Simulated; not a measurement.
# Cs2Na2O6Si2, PBE: a self-consistent calculation at fixed positions

Program: an electronic-structure code (development build), plane waves with its own PAW datasets. The cell is disordered. It was generated, and needn't be a real material.

## Input

Lengths are in Å, energies in eV and positions fractional. Keys for the starting density, mixing and convergence are left out.

```yaml
crystal:
  lattice:
    - [5.997896, -0.301597, -0.357893]
    - [0.434258, 5.831945, 0.404338]
    - [-0.104822, 0.147189, 6.041725]
  atoms:
    - { symbol: Cs, position: [0.26679, 0.878537, 0.590233] }
    - { symbol: Cs, position: [0.243965, 0.354887, 0.976945] }
    - { symbol: Na, position: [0.848726, 0.089732, 0.23599] }
    - { symbol: Na, position: [0.752873, 0.490839, 0.665655] }
    - { symbol: O, position: [0.49064, 0.043438, 0.250743] }
    - { symbol: O, position: [0.496956, 0.370836, 0.384158] }
    - { symbol: O, position: [0.596809, 0.738398, 0.934432] }
    - { symbol: O, position: [0.970718, 0.954801, 0.913186] }
    - { symbol: O, position: [0.029765, 0.413138, 0.363985] }
    - { symbol: O, position: [0.679628, 0.439521, 0.11839] }
    - { symbol: Si, position: [0.768683, 0.938761, 0.638607] }
    - { symbol: Si, position: [0.896015, 0.684907, 0.115765] }
kpoints:
  mp_grid: { grid: [3, 3, 3], shift: [0.0, 0.0, 0.5] }
magnetization:
  spin_polarized: false
scf:
  occupations: { method: fermi_dirac }
  lower_state_search: "off"
hamiltonian:
  pseudopotentials: { kind: paw }
  xc: pbe
basis:
  ecutwfc: 420
```

## Result

- Free energy: -18978.3715 eV per cell, -1581.5310 eV per atom (its zero depends on the PAW datasets)
- Energy extrapolated to zero smearing: -18978.2239 eV per cell
- Valence electrons: 80
- k-points at the start of the run: 14
- Spin: not polarised

Electrons near each atom are the smooth valence density's integral over a sphere (radii in Å: Cs 1.40, Na 1.40, O 0.95, Si 1.40). The spheres may overlap, only waves up to 11 Å⁻¹ are summed, and the values aren't ionic charges.

| Atom | Electrons |
|---|---|
| Cs 1 | 6.77 |
| Cs 2 | 6.75 |
| Na 3 | 8.64 |
| Na 4 | 8.35 |
| O 5 | 5.36 |
| O 6 | 5.26 |
| O 7 | 5.45 |
| O 8 | 5.60 |
| O 9 | 5.42 |
| O 10 | 5.43 |
| Si 11 | 3.01 |
| Si 12 | 3.42 |

Long-wave Fourier components of the smooth valence density, as its integral over the cell times exp(-iG·r), in electrons:

| h k l | d, Å | Re | Im |
|---|---|---|---|
| 0 0 1 | 6.000 | 3.96 | -8.78 |
| 1 0 0 | 5.996 | -0.29 | 13.7 |
| 0 1 0 | 5.835 | -2.49 | -5.37 |
| 1 0 -1 | 4.422 | -1.59 | 1.41 |
| 0 1 1 | 4.394 | -12.2 | 0.15 |
| 1 1 0 | 4.240 | 3.21 | -5.38 |
| 1 -1 0 | 4.126 | 4.72 | -3.48 |
| 1 0 1 | 4.080 | 3.75 | 5.19 |
| 0 1 -1 | 4.000 | 17.1 | 6.28 |
| 1 -1 -1 | 3.610 | 6.59 | -0.01 |
| 1 1 1 | 3.481 | 9.30 | 2.36 |
| 1 1 -1 | 3.444 | -10.4 | 2.22 |
| 1 -1 1 | 3.222 | 18.1 | 13.3 |
| 0 0 2 | 3.000 | -4.61 | 1.05 |

This state isn't known to be the ground state.
